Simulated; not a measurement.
# La4Au4Ge4, a composed functional: a self-consistent calculation at fixed positions

Program: an electronic-structure code (development build), plane waves with its own PAW datasets. The cell is strained, with displaced atoms. It was generated, and needn't be a real material.

## Input

Lengths are in Å, energies in eV and positions fractional. Keys for the starting density, mixing and convergence are left out.

```yaml
crystal:
  lattice:
    - [6.65122, 3.670615, -0.130675]
    - [-2.264633, 3.752991, -0.032214]
    - [4.36789, -0.161202, 8.14185]
  atoms:
    - { symbol: La, position: [0.478211, 0.521604, 0.018231] }
    - { symbol: La, position: [0.024294, 0.053975, 0.024946] }
    - { symbol: La, position: [0.219224, 0.718894, 0.503042] }
    - { symbol: La, position: [0.684509, 0.238831, 0.504276] }
    - { symbol: Au, position: [0.055147, 0.603437, 0.228973] }
    - { symbol: Au, position: [0.51041, 0.083401, 0.238815] }
    - { symbol: Au, position: [0.442738, 0.836037, 0.75276] }
    - { symbol: Au, position: [0.965549, 0.397511, 0.761408] }
    - { symbol: Ge, position: [0.295099, 0.337539, 0.746668] }
    - { symbol: Ge, position: [0.805545, 0.872049, 0.751841] }
    - { symbol: Ge, position: [0.19957, 0.08782, 0.270679] }
    - { symbol: Ge, position: [0.674213, 0.653376, 0.287072] }
kpoints:
  mp_grid: { grid: [3, 4, 3], shift: [0.0, 0.5, 0.5] }
magnetization:
  spin_polarized: false
scf:
  occupations: { method: fermi_dirac }
  lower_state_search: "off"
hamiltonian:
  pseudopotentials: { kind: paw }
  xc: { exchange: r2scan, correlation: pbe }
basis:
  ecutwfc: 500
```

## Result

- Free energy: -94920.6403 eV per cell, -7910.0534 eV per atom (its zero depends on the PAW datasets)
- Energy extrapolated to zero smearing: -94920.5835 eV per cell
- Valence electrons: 176
- k-points at the start of the run: 18
- Spin: not polarised

Electrons near each atom are the smooth valence density's integral over a sphere (radii in Å: La 1.40, Au 1.40, Ge 1.40). The spheres may overlap, only waves up to 11 Å⁻¹ are summed, and the values aren't ionic charges.

| Atom | Electrons |
|---|---|
| La 1 | 8.23 |
| La 2 | 8.27 |
| La 3 | 8.24 |
| La 4 | 8.24 |
| Au 5 | 18.16 |
| Au 6 | 18.22 |
| Au 7 | 18.10 |
| Au 8 | 18.08 |
| Ge 9 | 13.43 |
| Ge 10 | 13.11 |
| Ge 11 | 13.60 |
| Ge 12 | 13.19 |

Long-wave Fourier components of the smooth valence density, as the integral over the cell of the density times exp(-iG·r), in electrons:

| h k l | d, Å | Re | Im |
|---|---|---|---|
| 0 0 1 | 8.187 | 0.07 | -1.44 |
| 1 0 0 | 6.977 | -3.24 | -11.3 |
| 1 0 1 | 6.796 | 1.14 | 0.79 |
| 1 0 -1 | 4.505 | 6.87 | -6.15 |
| 1 0 2 | 4.360 | -4.73 | 3.83 |
| 0 1 -1 | 4.247 | -2.68 | 4.87 |
| 0 1 0 | 4.215 | 0.92 | 5.90 |
| 0 0 2 | 4.093 | -76.9 | 0.66 |
| 1 -1 1 | 3.859 | -26.0 | 7.41 |
| 2 0 1 | 3.794 | -28.1 | 2.58 |
| 1 1 0 | 3.731 | -30.1 | -5.15 |
| 1 -1 0 | 3.496 | -8.35 | 3.44 |
| 2 0 0 | 3.488 | 15.1 | -4.11 |
| 1 -1 2 | 3.485 | 8.71 | 4.59 |

This state isn't known to be the ground state.
